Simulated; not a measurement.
# S2YbNa, PBE +U: a self-consistent calculation at fixed positions

Program: an electronic-structure code (development build), plane waves with its own PAW datasets. The cell is strained, with displaced atoms. It was generated, and needn't be a real material.

## Input

Lengths are in Å, energies in eV and positions fractional. Keys for the starting density, mixing and convergence are left out.

```yaml
crystal:
  lattice:
    - [3.807033, -0.039509, 0.06449]
    - [-1.937732, 3.386709, -0.008813]
    - [-1.804963, 1.188206, 6.263021]
  atoms:
    - { symbol: S, position: [0.274412, 0.745931, 0.784819] }
    - { symbol: S, position: [0.750561, 0.256919, 0.218277] }
    - { symbol: Yb, position: [0.009219, 0.003534, 0.001981] }
    - { symbol: Na, position: [0.505574, 0.508419, 0.504954] }
  symmetry: { detect: false, time_reversal: true }
kpoints:
  mp_grid: { grid: [6, 5, 3], shift: [0.0, 0.5, 0.0] }
magnetization:
  spin_polarized: true
scf:
  occupations: { method: fermi_dirac, width: 0.0254 }
  lower_state_search: "off"
hamiltonian:
  pseudopotentials: { kind: paw }
  xc: pbe
  hubbard:
    projectors: all-electron-ortho-atomic
    sites: [{ species: Yb, l: f, u_eff: 3.72 }]
basis:
  ecutwfc: 420
```

## Result

- Free energy: -17090.9891 eV per cell, -4272.7473 eV per atom (its zero depends on the PAW datasets)
- Energy extrapolated to zero smearing: -17090.9875 eV per cell
- Valence electrons: 45
- k-points at the start of the run: 46
- Spin: collinear
- Total spin moment of the cell: about 1.0 μB

Electrons near each atom are the smooth valence density's integral over a sphere (radii in Å: S 1.32, Yb 1.40, Na 1.40). The spheres may overlap, only waves up to 11 Å⁻¹ are summed, and the values aren't ionic charges. The spin moments are the program's own, from other spheres that don't overlap.

| Atom | Electrons | Spin moment, μB |
|---|---|---|
| S 1 | 5.50 | 0.07 |
| S 2 | 5.50 | 0.06 |
| Yb 3 | 22.14 | 0.79 |
| Na 4 | 8.32 | 0.00 |

Eigenvalues of the Hubbard occupation matrices (spin up; spin down):

- Yb 3 4f: 1.00 1.00 1.00 1.00 1.00 1.00 1.00; 0.22 1.00 1.00 1.00 1.00 1.00 1.00

Long-wave Fourier components of the smooth valence density, as the integral over the cell of the density times exp(-iG·r), in electrons:

| h k l | d, Å | Re | Im |
|---|---|---|---|
| 0 0 1 | 6.284 | 15.4 | -0.03 |
| 0 1 0 | 3.305 | 10.1 | -0.01 |
| 1 -1 -1 | 3.278 | 9.61 | -0.70 |
| 1 0 0 | 3.255 | 9.69 | -0.71 |
| 0 1 1 | 3.185 | 17.8 | -1.05 |
| 1 -1 0 | 3.173 | 17.8 | -0.06 |
| 0 0 2 | 3.142 | 18.2 | -0.74 |
| 1 0 -1 | 3.065 | 17.7 | -0.39 |
| 1 0 1 | 2.742 | 26.1 | -1.89 |
| 0 1 -1 | 2.720 | 26.0 | -0.28 |
| 1 -1 -2 | 2.697 | 25.7 | 0.13 |
| 1 -1 1 | 2.530 | 7.18 | -0.52 |
| 0 1 2 | 2.530 | 6.98 | 0.06 |
| 1 0 -2 | 2.432 | 6.91 | -0.56 |

This state isn't known to be the ground state.
